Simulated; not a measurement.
# N2Sb4H2, PBEsol: a self-consistent calculation at fixed positions

Program: an electronic-structure code (development build), plane waves with its own PAW datasets. The cell is a crystal's, with a point defect. It was generated, and needn't be a real material.

## Input

Lengths are in Å, energies in eV and positions fractional. Keys for the starting density, mixing and convergence are left out.

```yaml
crystal:
  lattice:
    - [5.546454, 3.253326, -0.007722]
    - [-1.853617, 3.261637, -0.016638]
    - [0.009963, -2.201267, 6.305299]
  atoms:
    - { symbol: "N", position: [0.216913, 0.78792, 0.500617] }
    - { symbol: "N", position: [0.734856, 0.299135, 0.481785] }
    - { symbol: Sb, position: [0.072046, 0.338085, 0.72246] }
    - { symbol: Sb, position: [0.618021, 0.813452, 0.709948] }
    - { symbol: H, position: [0.374175, 0.099615, 0.288867] }
    - { symbol: Sb, position: [0.873154, 0.617005, 0.250248] }
    - { symbol: H, position: [0.978784, 0.060559, 0.016607] }
    - { symbol: Sb, position: [0.494282, 0.442841, 0.985606] }
kpoints:
  mp_grid: { grid: [3, 5, 3], shift: [0.0, 0.0, 0.0] }
magnetization:
  spin_polarized: false
scf:
  occupations: { method: gaussian, width: 0.063 }
  lower_state_search: "off"
hamiltonian:
  pseudopotentials: { kind: paw }
  xc: pbesol
basis:
  ecutwfc: 420
```

## Result

- Free energy: -26411.8988 eV per cell, -3301.4873 eV per atom (its zero depends on the PAW datasets)
- Energy extrapolated to zero smearing: -26411.8955 eV per cell
- Valence electrons: 72
- k-points at the start of the run: 23
- Spin: not polarised

Electrons near each atom are the smooth valence density's integral over a sphere (radii in Å: N 1.02, Sb 1.40, H 0.66). The spheres may overlap, only waves up to 11 Å⁻¹ are summed, and the values aren't ionic charges.

| Atom | Electrons |
|---|---|
| N 1 | 4.35 |
| N 2 | 4.48 |
| Sb 3 | 12.86 |
| Sb 4 | 13.02 |
| H 5 | 0.42 |
| Sb 6 | 12.88 |
| H 7 | 0.50 |
| Sb 8 | 13.18 |

Long-wave Fourier components of the smooth valence density, as its integral over the cell times exp(-iG·r), in electrons:

| h k l | d, Å | Re | Im |
|---|---|---|---|
| 1 0 0 | 6.336 | -1.14 | 11.4 |
| 0 0 1 | 6.295 | -1.03 | 12.0 |
| 1 0 -1 | 4.902 | -16.8 | 5.50 |
| 1 0 1 | 4.129 | -4.84 | -7.43 |
| 0 1 -1 | 3.604 | -14.3 | -9.30 |
| 0 1 0 | 3.586 | -17.2 | 3.24 |
| 1 1 -1 | 3.217 | -1.58 | 11.8 |
| 1 -1 0 | 3.172 | 4.65 | 2.52 |
| 2 0 0 | 3.168 | 9.45 | -7.83 |
| 0 0 2 | 3.148 | -9.84 | -4.82 |
| 1 1 0 | 3.073 | -9.62 | -6.66 |
| 1 -1 1 | 3.054 | -11.6 | 0.31 |
| 2 0 -1 | 3.045 | -10.1 | -1.51 |
| 1 0 -2 | 3.032 | -16.4 | -6.18 |

This state isn't known to be the ground state.
